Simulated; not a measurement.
# Pb2I3Se2, PBEsol +U: a self-consistent calculation at fixed positions

Program: an electronic-structure code (development build), plane waves with its own PAW datasets. The cell is a known structure type with other elements put in, then strained and with its atoms displaced. It was generated, and needn't be a real material.

## Input

Lengths are in Å, energies in eV and positions fractional. Keys for the starting density, mixing and convergence are left out.

```yaml
crystal:
  lattice:
    - [3.344499, -2.001447, -5.537986]
    - [-0.01456, 3.821367, -5.482719]
    - [3.341078, 1.982659, 5.542534]
  atoms:
    - { symbol: Pb, position: [0.02256, 0.975044, 0.014404] }
    - { symbol: Pb, position: [0.453414, 0.487546, 0.456761] }
    - { symbol: I, position: [0.478165, 0.983203, 0.444001] }
    - { symbol: I, position: [0.987912, 0.498557, 0.491967] }
    - { symbol: I, position: [0.001412, 0.962281, 0.490086] }
    - { symbol: Se, position: [0.329794, 0.276015, 0.882418] }
    - { symbol: Se, position: [0.700704, 0.734496, 0.196563] }
kpoints:
  mp_grid: { grid: [4, 4, 4], shift: [0.0, 0.0, 0.0] }
magnetization:
  spin_polarized: false
scf:
  occupations: { method: tetrahedron }
  lower_state_search: "off"
hamiltonian:
  pseudopotentials: { kind: paw }
  xc: pbesol
  hubbard:
    projectors: all-electron-ortho-atomic
    sites: [{ species: I, l: p, u_eff: 5.28 }]
basis:
  ecutwfc: 420
```

## Result

- Free energy: -56643.8347 eV per cell, -8091.9764 eV per atom (its zero depends on the PAW datasets)
- Valence electrons: 111
- k-points at the start of the run: 36
- Spin: not polarised

Electrons near each atom are the smooth valence density's integral over a sphere (radii in Å: Pb 1.40, I 1.40, Se 1.40). The spheres may overlap, only waves up to 11 Å⁻¹ are summed, and the values aren't ionic charges.

| Atom | Electrons |
|---|---|
| Pb 1 | 11.81 |
| Pb 2 | 11.82 |
| I 3 | 15.40 |
| I 4 | 15.29 |
| I 5 | 15.30 |
| Se 6 | 14.76 |
| Se 7 | 15.34 |

Eigenvalues of the Hubbard occupation matrices (for one spin):

- I 3 5p: 0.60 0.89 0.91
- I 4 5p: 0.71 0.90 0.91
- I 5 5p: 0.73 0.90 0.91

Long-wave Fourier components of the smooth valence density, as its integral over the cell times exp(-iG·r), in electrons:

| h k l | d, Å | Re | Im |
|---|---|---|---|
| 1 1 -1 | 5.520 | 12.9 | -3.34 |
| 1 0 0 | 5.497 | 3.70 | -4.85 |
| 0 0 1 | 5.477 | -26.4 | -14.2 |
| 0 1 0 | 5.451 | 9.92 | 5.53 |
| 1 0 -1 | 4.802 | -19.3 | -6.67 |
| 0 1 -1 | 4.737 | -16.1 | -4.30 |
| 1 1 0 | 4.716 | -16.1 | 5.62 |
| 2 1 -1 | 3.385 | 26.6 | 2.61 |
| 1 1 -2 | 3.384 | 23.7 | 13.3 |
| 1 -1 0 | 3.361 | 26.8 | -5.79 |
| 0 1 1 | 3.344 | 23.1 | -9.03 |
| 1 0 1 | 3.343 | 14.4 | 1.32 |
| 1 2 -1 | 3.341 | 28.6 | 0.69 |
| 2 1 -2 | 2.902 | 14.0 | -1.96 |

This state isn't known to be the ground state.
